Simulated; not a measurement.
# NiSnF6, r2SCAN +U: a self-consistent calculation at fixed positions

Program: an electronic-structure code (development build), plane waves with its own PAW datasets. The cell matches entry 1537436 of the Crystallography Open Database, at 0.982 times its volume per atom.

## Input

Lengths are in Å, energies in eV and positions fractional. Keys for the starting density, mixing and convergence are left out.

```yaml
crystal:
  lattice:
    - [2.56069116, 1.47841146, 4.56040606]
    - [-2.56069116, 1.47841146, 4.56040606]
    - [0.0, -2.95683286, 4.56040606]
  atoms:
    - { symbol: Ni, position: [0.5, 0.5, 0.5] }
    - { symbol: Sn, position: [0.0, 0.0, 0.0] }
    - { symbol: F, position: [0.421, 0.809, 0.019] }
    - { symbol: F, position: [0.019, 0.421, 0.809] }
    - { symbol: F, position: [0.809, 0.019, 0.421] }
    - { symbol: F, position: [0.579, 0.191, 0.981] }
    - { symbol: F, position: [0.981, 0.579, 0.191] }
    - { symbol: F, position: [0.191, 0.981, 0.579] }
kpoints:
  mp_grid: { grid: [4, 4, 4], shift: [0.0, 0.0, 0.0] }
magnetization:
  spin_polarized: true
scf:
  occupations: { method: fermi_dirac }
hamiltonian:
  pseudopotentials: { kind: paw }
  xc: r2scan
  hubbard:
    projectors: all-electron-ortho-atomic
    sites: [{ species: Ni, l: d, u_eff: 3.19 }]
basis:
  ecutwfc: 500
```

## Result

- Free energy: -16742.9189 eV per cell, -2092.8649 eV per atom (its zero depends on the PAW datasets)
- Energy extrapolated to zero smearing: -16742.9189 eV per cell
- Valence electrons: 74
- k-points at the start of the run: 14
- Spin: collinear
- Total spin moment of the cell: about 2.0 μB

Electrons near each atom are the smooth valence density's integral over a sphere (radii in Å: Ni 1.38, Sn 1.40, F 0.96). The spheres may overlap, only waves up to 11 Å⁻¹ are summed, and the values aren't ionic charges. The spin moments are the program's own, from other spheres that don't overlap.

| Atom | Electrons | Spin moment, μB |
|---|---|---|
| Ni 1 | 16.37 | 1.85 |
| Sn 2 | 13.03 | 0.00 |
| F 3 | 6.75 | 0.02 |
| F 4 | 6.75 | 0.02 |
| F 5 | 6.75 | 0.02 |
| F 6 | 6.75 | 0.02 |
| F 7 | 6.75 | 0.02 |
| F 8 | 6.75 | 0.02 |

Eigenvalues of the Hubbard occupation matrices (spin up; spin down):

- Ni 1 3d: 1.00 1.00 1.00 1.00 1.00; 0.06 0.06 1.00 1.00 1.00

Long-wave Fourier components of the smooth valence density, as its integral over the cell times exp(-iG·r), in electrons:

| h k l | d, Å | Re | Im |
|---|---|---|---|
| 1 1 1 | 4.560 | -4.68 | 0.00 |
| 0 0 1 | 4.219 | 0.97 | 0.00 |
| 1 0 0 | 4.219 | 0.97 | 0.00 |
| 0 1 0 | 4.219 | 0.97 | 0.00 |
| 1 0 1 | 3.721 | 19.6 | 0.00 |
| 1 1 0 | 3.721 | 19.6 | 0.00 |
| 0 1 1 | 3.721 | 19.6 | 0.00 |
| 1 1 2 | 2.708 | 23.5 | 0.00 |
| 2 1 1 | 2.708 | 23.5 | 0.00 |
| 1 2 1 | 2.708 | 23.5 | 0.00 |
| 0 1 -1 | 2.561 | 6.09 | 0.00 |
| 1 0 -1 | 2.561 | 6.09 | 0.00 |
| 1 -1 0 | 2.561 | 6.09 | 0.00 |
| 2 1 2 | 2.329 | -9.79 | 0.00 |

This state isn't known to be the ground state.
